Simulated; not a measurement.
# Ru4Lu2Si4, PBE: a self-consistent calculation at fixed positions

Program: an electronic-structure code (development build), plane waves with its own PAW datasets. The cell is a known structure type with other elements put in, at an estimated volume. It was generated, and needn't be a real material.

## Input

Lengths are in Å, energies in eV and positions fractional. Keys for the starting density, mixing and convergence are left out.

```yaml
crystal:
  lattice:
    - [0.0, 4.1067696, 0.0]
    - [4.1067696, 0.0, 0.0]
    - [4.1067686, 4.1067686, -9.45920613]
  atoms:
    - { symbol: Ru, position: [0.75, 0.25, 0.25] }
    - { symbol: Ru, position: [0.75, 0.25, 0.75] }
    - { symbol: Ru, position: [0.25, 0.75, 0.25] }
    - { symbol: Ru, position: [0.25, 0.75, 0.75] }
    - { symbol: Lu, position: [0.0, 0.0, 0.0] }
    - { symbol: Lu, position: [0.0, 0.0, 0.5] }
    - { symbol: Si, position: [0.371, 0.371, 0.129] }
    - { symbol: Si, position: [0.371, 0.371, 0.629] }
    - { symbol: Si, position: [0.629, 0.629, 0.371] }
    - { symbol: Si, position: [0.629, 0.629, 0.871] }
kpoints:
  mp_grid: { grid: [5, 5, 2], shift: [0.5, 0.5, 0.5] }
magnetization:
  spin_polarized: false
scf:
  occupations: { method: fermi_dirac }
hamiltonian:
  pseudopotentials: { kind: paw }
  xc: pbe
basis:
  ecutwfc: 420
```

## Result

- Free energy: -55531.3993 eV per cell, -5553.1399 eV per atom (its zero depends on the PAW datasets)
- Energy extrapolated to zero smearing: -55531.3214 eV per cell
- Valence electrons: 130
- k-points at the start of the run: 15
- Spin: not polarised

Electrons near each atom are the smooth valence density's integral over a sphere (radii in Å: Ru 1.40, Lu 1.40, Si 1.40). The spheres may overlap, only waves up to 11 Å⁻¹ are summed, and the values aren't ionic charges.

| Atom | Electrons |
|---|---|
| Ru 1 | 15.58 |
| Ru 2 | 15.58 |
| Ru 3 | 15.58 |
| Ru 4 | 15.58 |
| Lu 5 | 22.83 |
| Lu 6 | 22.83 |
| Si 7 | 4.12 |
| Si 8 | 4.12 |
| Si 9 | 4.12 |
| Si 10 | 4.12 |

Long-wave Fourier components of the smooth valence density, as its integral over the cell times exp(-iG·r), in electrons:

| h k l | d, Å | Re | Im |
|---|---|---|---|
| 0 0 2 | 4.730 | -10.5 | 0.00 |
| 0 1 0 | 3.767 | 33.6 | 0.00 |
| 0 1 2 | 3.767 | 33.5 | 0.00 |
| 1 0 0 | 3.767 | 33.6 | 0.00 |
| 1 0 2 | 3.767 | 33.5 | 0.00 |
| 1 1 2 | 2.904 | 0.04 | 0.00 |
| 1 -1 0 | 2.904 | 0.05 | 0.00 |
| 0 1 -2 | 2.501 | 32.2 | 0.00 |
| 1 0 -2 | 2.501 | 32.2 | 0.00 |
| 0 1 4 | 2.501 | 32.2 | 0.00 |
| 1 0 4 | 2.501 | 32.2 | 0.00 |
| 1 -1 -2 | 2.475 | 61.5 | 0.00 |
| 1 1 0 | 2.475 | 61.5 | 0.00 |
| 1 1 4 | 2.475 | 61.5 | 0.00 |

This state isn't known to be the ground state.
